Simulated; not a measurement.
# Cl2HgCs2, PBE: a self-consistent calculation at fixed positions

Program: an electronic-structure code (development build), plane waves with its own PAW datasets. The cell is a known structure type with other elements put in, at an estimated volume. It was generated, and needn't be a real material.

## Input

Lengths are in Å, energies in eV and positions fractional. Keys for the starting density, mixing and convergence are left out.

```yaml
crystal:
  lattice:
    - [0.0, 4.780872, 0.0]
    - [4.780872, 0.0, 0.0]
    - [2.390436, 2.390436, -7.973615]
  atoms:
    - { symbol: Cl, position: [0.136, 0.136, 0.728] }
    - { symbol: Cl, position: [0.864, 0.864, 0.272] }
    - { symbol: Hg, position: [0.0, 0.0, 0.0] }
    - { symbol: Cs, position: [0.343, 0.343, 0.314] }
    - { symbol: Cs, position: [0.657, 0.657, 0.686] }
kpoints:
  mp_grid: { grid: [4, 4, 3], shift: [0.0, 0.0, 0.5] }
magnetization:
  spin_polarized: false
scf:
  occupations: { method: fermi_dirac }
  lower_state_search: "off"
hamiltonian:
  pseudopotentials: { kind: paw }
  xc: pbe
basis:
  ecutwfc: 420
```

## Result

- Free energy: -27316.1236 eV per cell, -5463.2247 eV per atom (its zero depends on the PAW datasets)
- Energy extrapolated to zero smearing: -27316.0777 eV per cell
- Valence electrons: 52
- k-points at the start of the run: 17
- Spin: not polarised

Electrons near each atom are the smooth valence density's integral over a sphere (radii in Å: Cl 1.28, Hg 1.40, Cs 1.40). The spheres may overlap, only waves up to 11 Å⁻¹ are summed, and the values aren't ionic charges.

| Atom | Electrons |
|---|---|
| Cl 1 | 6.44 |
| Cl 2 | 6.44 |
| Hg 3 | 18.94 |
| Cs 4 | 6.71 |
| Cs 5 | 6.71 |

Long-wave Fourier components of the smooth valence density, as its integral over the cell times exp(-iG·r), in electrons:

| h k l | d, Å | Re | Im |
|---|---|---|---|
| 0 0 1 | 7.974 | 11.1 | 0.00 |
| 0 1 0 | 4.580 | 17.0 | 0.00 |
| 0 1 1 | 4.580 | 17.0 | 0.00 |
| 1 0 0 | 4.580 | 17.0 | 0.00 |
| 1 0 1 | 4.580 | 17.0 | 0.00 |
| 0 0 2 | 3.987 | -0.40 | 0.00 |
| 0 1 2 | 3.555 | 14.6 | 0.00 |
| 0 1 -1 | 3.555 | 14.6 | 0.00 |
| 1 0 2 | 3.555 | 14.6 | 0.00 |
| 1 0 -1 | 3.555 | 14.6 | 0.00 |
| 1 1 1 | 3.381 | 29.3 | 0.00 |
| 1 -1 0 | 3.381 | 29.3 | 0.00 |
| 1 1 0 | 3.112 | 9.12 | 0.00 |
| 1 1 2 | 3.112 | 9.12 | 0.00 |

This state isn't known to be the ground state.
